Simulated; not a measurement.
# Bi2O4ClEu, r2SCAN: a self-consistent calculation at fixed positions

Program: an electronic-structure code (development build), plane waves with its own PAW datasets. The cell is a slab in vacuum. It was generated, and needn't be a real material.

## Input

Lengths are in Å, energies in eV and positions fractional. Keys for the starting density, mixing and convergence are left out.

```yaml
crystal:
  lattice:
    - [3.924832, 0.0, 0.0]
    - [0.000765, 9.053414, 0.0]
    - [0.0, 0.0, 16.150824]
  atoms:
    - { symbol: Bi, position: [0.486773, 0.704196, 0.05633] }
    - { symbol: Bi, position: [0.464073, 0.292042, 0.058999] }
    - { symbol: O, position: [0.990684, 0.863122, 0.067173] }
    - { symbol: O, position: [0.522425, 0.833073, 0.183962] }
    - { symbol: O, position: [0.007352, 0.167912, 0.062019] }
    - { symbol: O, position: [0.467902, 0.168423, 0.185703] }
    - { symbol: Cl, position: [0.99075, 0.49616, 0.184764] }
    - { symbol: Eu, position: [0.979102, 0.030763, 0.187589] }
kpoints:
  mp_grid: { grid: [5, 2, 1], shift: [0.5, 0.5, 0.0] }
magnetization:
  spin_polarized: false
scf:
  occupations: { method: fermi_dirac, width: 0.031 }
  lower_state_search: standard
hamiltonian:
  pseudopotentials: { kind: paw }
  xc: r2scan
basis:
  ecutwfc: 500
```

## Result

- Free energy: -36952.3918 eV per cell, -4619.0490 eV per atom (its zero depends on the PAW datasets)
- Energy extrapolated to zero smearing: -36952.3918 eV per cell
- Valence electrons: 78
- k-points at the start of the run: 5
- Spin: not polarised

Electrons near each atom are the smooth valence density's integral over a sphere (radii in Å: Bi 1.40, O 0.95, Cl 1.28, Eu 1.40). The spheres may overlap, only waves up to 11 Å⁻¹ are summed, and the values aren't ionic charges.

| Atom | Electrons |
|---|---|
| Bi 1 | 12.48 |
| Bi 2 | 12.59 |
| O 3 | 5.48 |
| O 4 | 5.47 |
| O 5 | 5.63 |
| O 6 | 5.61 |
| Cl 7 | 6.08 |
| Eu 8 | 14.59 |

Long-wave Fourier components of the smooth valence density, as the integral over the cell of the density times exp(-iG·r), in electrons:

| h k l | d, Å | Re | Im |
|---|---|---|---|
| 0 0 1 | 16.151 | 52.0 | -47.7 |
| 0 1 0 | 9.053 | 13.8 | -3.78 |
| 0 0 2 | 8.075 | 4.67 | -50.4 |
| 0 1 1 | 7.897 | 1.94 | -14.8 |
| 0 1 -1 | 7.897 | 8.21 | 11.3 |
| 0 1 2 | 6.026 | -12.4 | -8.34 |
| 0 1 -2 | 6.026 | -7.28 | 11.6 |
| 0 0 3 | 5.384 | -13.9 | -20.3 |
| 0 1 3 | 4.627 | -12.0 | 6.39 |
| 0 1 -3 | 4.627 | -12.7 | -1.99 |
| 0 2 0 | 4.527 | -10.6 | -4.06 |
| 0 2 1 | 4.359 | -19.2 | -3.72 |
| 0 2 -1 | 4.359 | -12.0 | 0.88 |
| 0 0 4 | 4.038 | 1.06 | -2.95 |

This state isn't known to be the ground state. Spin polarisation was switched off, and a magnetic state may lie much lower.
